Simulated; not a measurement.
# N3, PBE0: a self-consistent calculation at fixed positions

Program: an electronic-structure code (development build), plane waves with its own PAW datasets. The cell is a known structure type with other elements put in, then strained and with its atoms displaced. It was generated, and needn't be a real material.

## Input

Lengths are in Å, energies in eV and positions fractional. Keys for the starting density, mixing and convergence are left out.

```yaml
crystal:
  lattice:
    - [-0.067096, 2.410617, 2.263872]
    - [2.335028, 0.006504, 2.190272]
    - [2.270485, 2.272474, 0.071047]
  atoms:
    - { symbol: "N", position: [0.025001, 0.999918, 0.985821] }
    - { symbol: "N", position: [0.25591, 0.216182, 0.261422] }
    - { symbol: "N", position: [0.754616, 0.686352, 0.79464] }
kpoints:
  mp_grid: { grid: [4, 4, 4], shift: [0, 0, 0] }
magnetization:
  spin_polarized: false
scf:
  occupations: { method: fermi_dirac }
hamiltonian:
  pseudopotentials: { kind: paw }
  xc: pbe0
basis:
  ecutwfc: 420
```

## Result

The hybrid ran on the mesh above. Its free energy and density were then corrected to a 7×7×7 mesh, by adding the change that a PBE run showed between the two meshes.

- Free energy: -1137.0193 eV per cell, -379.0064 eV per atom (its zero depends on the PAW datasets)
- Valence electrons: 15
- k-points at the start of the run: 36
- Spin: not polarised

Electrons near each atom are the smooth valence density's integral over a sphere (radii in Å: N 1.02). The spheres may overlap, only waves up to 11 Å⁻¹ are summed, and the values aren't ionic charges.

| Atom | Electrons |
|---|---|
| N 1 | 4.41 |
| N 2 | 4.35 |
| N 3 | 4.34 |

Long-wave Fourier components of the smooth valence density, as its integral over the cell times exp(-iG·r), in electrons:

| h k l | d, Å | Re | Im |
|---|---|---|---|
| 1 0 0 | 2.744 | 2.80 | -0.42 |
| 1 1 1 | 2.646 | 2.72 | -0.16 |
| 0 1 0 | 2.626 | 2.27 | -0.08 |
| 0 0 1 | 2.534 | 3.19 | 0.07 |
| 0 1 1 | 2.333 | -2.40 | -0.41 |
| 1 0 1 | 2.332 | -2.32 | 0.80 |
| 1 1 0 | 2.188 | -2.13 | -1.48 |
| 1 -1 0 | 1.698 | 3.90 | -1.11 |
| 2 1 1 | 1.649 | 3.81 | -0.12 |
| 1 1 2 | 1.605 | 3.51 | -0.14 |
| 1 2 1 | 1.597 | 3.34 | 0.84 |
| 1 0 -1 | 1.595 | 3.43 | 0.04 |
| 0 1 -1 | 1.547 | 2.93 | 0.87 |
| 2 0 1 | 1.447 | 0.69 | -0.18 |

This state isn't known to be the ground state.
